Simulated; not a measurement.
# Sc4Ru4, PBE: a self-consistent calculation at fixed positions

Program: an electronic-structure code (development build), plane waves with its own PAW datasets. The cell is strained, with displaced atoms. It was generated, and needn't be a real material.

## Input

Lengths are in Å, energies in eV and positions fractional. Keys for the starting density, mixing and convergence are left out.

```yaml
crystal:
  lattice:
    - [6.473427, 3.160236, 0.056226]
    - [-0.052741, 6.425954, 0.108473]
    - [0.000995, 0.054237, 3.212272]
  atoms:
    - { symbol: Sc, position: [0.259039, 0.107513, 0.501861] }
    - { symbol: Sc, position: [0.251589, 0.631233, 0.546262] }
    - { symbol: Sc, position: [0.774929, 0.363516, 0.559094] }
    - { symbol: Sc, position: [0.771983, 0.863997, 0.510641] }
    - { symbol: Ru, position: [0.001129, 0.013382, 0.990977] }
    - { symbol: Ru, position: [0.982351, 0.522928, 0.996434] }
    - { symbol: Ru, position: [0.483934, 0.248184, 0.018543] }
    - { symbol: Ru, position: [0.4739, 0.774292, 0.989097] }
kpoints:
  mp_grid: { grid: [3, 3, 6], shift: [0.5, 0.5, 0.0] }
magnetization:
  spin_polarized: false
scf:
  occupations: { method: fermi_dirac }
  lower_state_search: "off"
hamiltonian:
  pseudopotentials: { kind: paw }
  xc: pbe
basis:
  ecutwfc: 420
```

## Result

- Free energy: -32061.3587 eV per cell, -4007.6698 eV per atom (its zero depends on the PAW datasets)
- Energy extrapolated to zero smearing: -32061.2511 eV per cell
- Valence electrons: 108
- k-points at the start of the run: 28
- Spin: not polarised

Electrons near each atom are the smooth valence density's integral over a sphere (radii in Å: Sc 1.40, Ru 1.40). The spheres may overlap, only waves up to 11 Å⁻¹ are summed, and the values aren't ionic charges.

| Atom | Electrons |
|---|---|
| Sc 1 | 9.99 |
| Sc 2 | 9.86 |
| Sc 3 | 9.85 |
| Sc 4 | 9.87 |
| Ru 5 | 15.26 |
| Ru 6 | 15.22 |
| Ru 7 | 15.09 |
| Ru 8 | 15.19 |

Long-wave Fourier components of the smooth valence density, as its integral over the cell times exp(-iG·r), in electrons:

| h k l | d, Å | Re | Im |
|---|---|---|---|
| 1 0 0 | 6.499 | 2.35 | -2.50 |
| 0 1 0 | 5.796 | 3.35 | 1.66 |
| 1 1 0 | 5.721 | -0.90 | -1.65 |
| 1 -1 0 | 3.619 | -3.35 | -3.35 |
| 2 1 0 | 3.565 | 0.20 | -2.38 |
| 2 0 0 | 3.250 | 14.0 | 12.6 |
| 1 2 0 | 3.211 | 13.9 | -4.25 |
| 0 0 1 | 3.211 | 14.9 | 5.29 |
| 0 2 0 | 2.898 | -0.99 | -1.62 |
| 1 0 1 | 2.880 | -1.89 | 0.41 |
| 1 0 -1 | 2.878 | -0.30 | -2.76 |
| 2 2 0 | 2.861 | -1.88 | -4.50 |
| 0 1 1 | 2.845 | -1.07 | -2.15 |
| 1 1 1 | 2.837 | 1.12 | 2.56 |

This state isn't known to be the ground state.
